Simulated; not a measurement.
# ThGe, r2SCAN: a self-consistent calculation at fixed positions

Program: an electronic-structure code (development build), plane waves with its own PAW datasets. The cell matches entry 1539175 of the Crystallography Open Database, at 0.986 times its volume per atom.

## Input

Lengths are in Å, energies in eV and positions fractional. Keys for the starting density, mixing and convergence are left out.

```yaml
crystal:
  lattice:
    - [0.0, 3.002537, 3.002537]
    - [3.002537, 0.0, 3.002537]
    - [3.002537, 3.002537, 0.0]
  atoms:
    - { symbol: Th, position: [0.5, 0.5, 0.5] }
    - { symbol: Ge, position: [0.0, 0.0, 0.0] }
kpoints:
  mp_grid: { grid: [5, 5, 5], shift: [0.0, 0.0, 0.0] }
magnetization:
  spin_polarized: false
scf:
  occupations: { method: fermi_dirac }
  lower_state_search: "off"
hamiltonian:
  pseudopotentials: { kind: paw }
  xc: r2scan
basis:
  ecutwfc: 500
```

## Result

- Free energy: -17549.2263 eV per cell, -8774.6131 eV per atom (its zero depends on the PAW datasets)
- Energy extrapolated to zero smearing: -17549.2100 eV per cell
- Valence electrons: 26
- k-points at the start of the run: 10
- Spin: not polarised

Electrons near each atom are the smooth valence density's integral over a sphere (radii in Å: Th 1.40, Ge 1.40). The spheres may overlap, only waves up to 11 Å⁻¹ are summed, and the values aren't ionic charges.

| Atom | Electrons |
|---|---|
| Th 1 | 8.47 |
| Ge 2 | 13.29 |

Long-wave Fourier components of the smooth valence density, as its integral over the cell times exp(-iG·r), in electrons:

| h k l | d, Å | Re | Im |
|---|---|---|---|
| 0 0 1 | 3.467 | 5.68 | 0.00 |
| 0 1 0 | 3.467 | 5.68 | 0.00 |
| 1 0 0 | 3.467 | 5.68 | 0.00 |
| 1 1 1 | 3.467 | 5.68 | 0.00 |
| 0 1 1 | 3.002 | 13.5 | 0.00 |
| 1 0 1 | 3.002 | 13.5 | 0.00 |
| 1 1 0 | 3.002 | 13.5 | 0.00 |
| 0 1 -1 | 2.123 | 8.97 | 0.00 |
| 1 0 -1 | 2.123 | 8.97 | 0.00 |
| 1 1 2 | 2.123 | 8.97 | 0.00 |
| 1 2 1 | 2.123 | 8.97 | 0.00 |
| 1 -1 0 | 2.123 | 8.97 | 0.00 |
| 2 1 1 | 2.123 | 8.97 | 0.00 |
| 0 1 2 | 1.811 | 6.07 | 0.00 |

This state isn't known to be the ground state.
